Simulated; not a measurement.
# Te2P4, PBE: a self-consistent calculation at fixed positions

Program: an electronic-structure code (development build), plane waves with its own PAW datasets. The cell is disordered. It was generated, and needn't be a real material.

## Input

Lengths are in Å, energies in eV and positions fractional. Keys for the starting density, mixing and convergence are left out.

```yaml
crystal:
  lattice:
    - [4.871855, 0.992872, 1.24678]
    - [-0.082129, 5.112646, -0.343275]
    - [-0.479811, 1.023208, 5.44344]
  atoms:
    - { symbol: Te, position: [0.501894, 0.153461, 0.176351] }
    - { symbol: Te, position: [0.872477, 0.502005, 0.337034] }
    - { symbol: P, position: [0.555177, 0.976746, 0.687119] }
    - { symbol: P, position: [0.388257, 0.498666, 0.739834] }
    - { symbol: P, position: [0.07032, 0.95124, 0.008114] }
    - { symbol: P, position: [0.090306, 0.914463, 0.523159] }
kpoints:
  mp_grid: { grid: [4, 4, 4], shift: [0.0, 0.5, 0.5] }
magnetization:
  spin_polarized: false
scf:
  occupations: { method: fermi_dirac }
  lower_state_search: "off"
hamiltonian:
  pseudopotentials: { kind: paw }
  xc: pbe
basis:
  ecutwfc: 420
```

## Result

- Free energy: -16978.5448 eV per cell, -2829.7575 eV per atom (its zero depends on the PAW datasets)
- Energy extrapolated to zero smearing: -16978.4660 eV per cell
- Valence electrons: 52
- k-points at the start of the run: 32
- Spin: not polarised

Electrons near each atom are the smooth valence density's integral over a sphere (radii in Å: Te 1.40, P 1.39). The spheres may overlap, only waves up to 11 Å⁻¹ are summed, and the values aren't ionic charges.

| Atom | Electrons |
|---|---|
| Te 1 | 13.94 |
| Te 2 | 13.91 |
| P 3 | 4.17 |
| P 4 | 4.06 |
| P 5 | 4.10 |
| P 6 | 4.15 |

Long-wave Fourier components of the smooth valence density, as its integral over the cell times exp(-iG·r), in electrons:

| h k l | d, Å | Re | Im |
|---|---|---|---|
| 0 0 1 | 5.434 | -2.54 | -15.8 |
| 0 1 0 | 5.036 | 0.59 | -7.11 |
| 1 0 0 | 4.979 | -3.70 | 5.02 |
| 1 0 1 | 4.043 | 0.28 | -5.03 |
| 0 1 1 | 3.874 | -0.47 | -1.01 |
| 1 1 0 | 3.824 | -9.56 | 3.05 |
| 0 1 -1 | 3.536 | 15.8 | -8.14 |
| 1 1 1 | 3.480 | 1.52 | 18.6 |
| 1 0 -1 | 3.386 | -14.5 | -3.49 |
| 1 -1 0 | 3.313 | -10.6 | -16.5 |
| 1 -1 1 | 2.903 | -11.9 | 10.1 |
| 1 1 -1 | 2.864 | 1.60 | -3.50 |
| 1 -1 -1 | 2.759 | 14.7 | -9.40 |
| 0 0 2 | 2.717 | -8.66 | -0.87 |

This state isn't known to be the ground state.
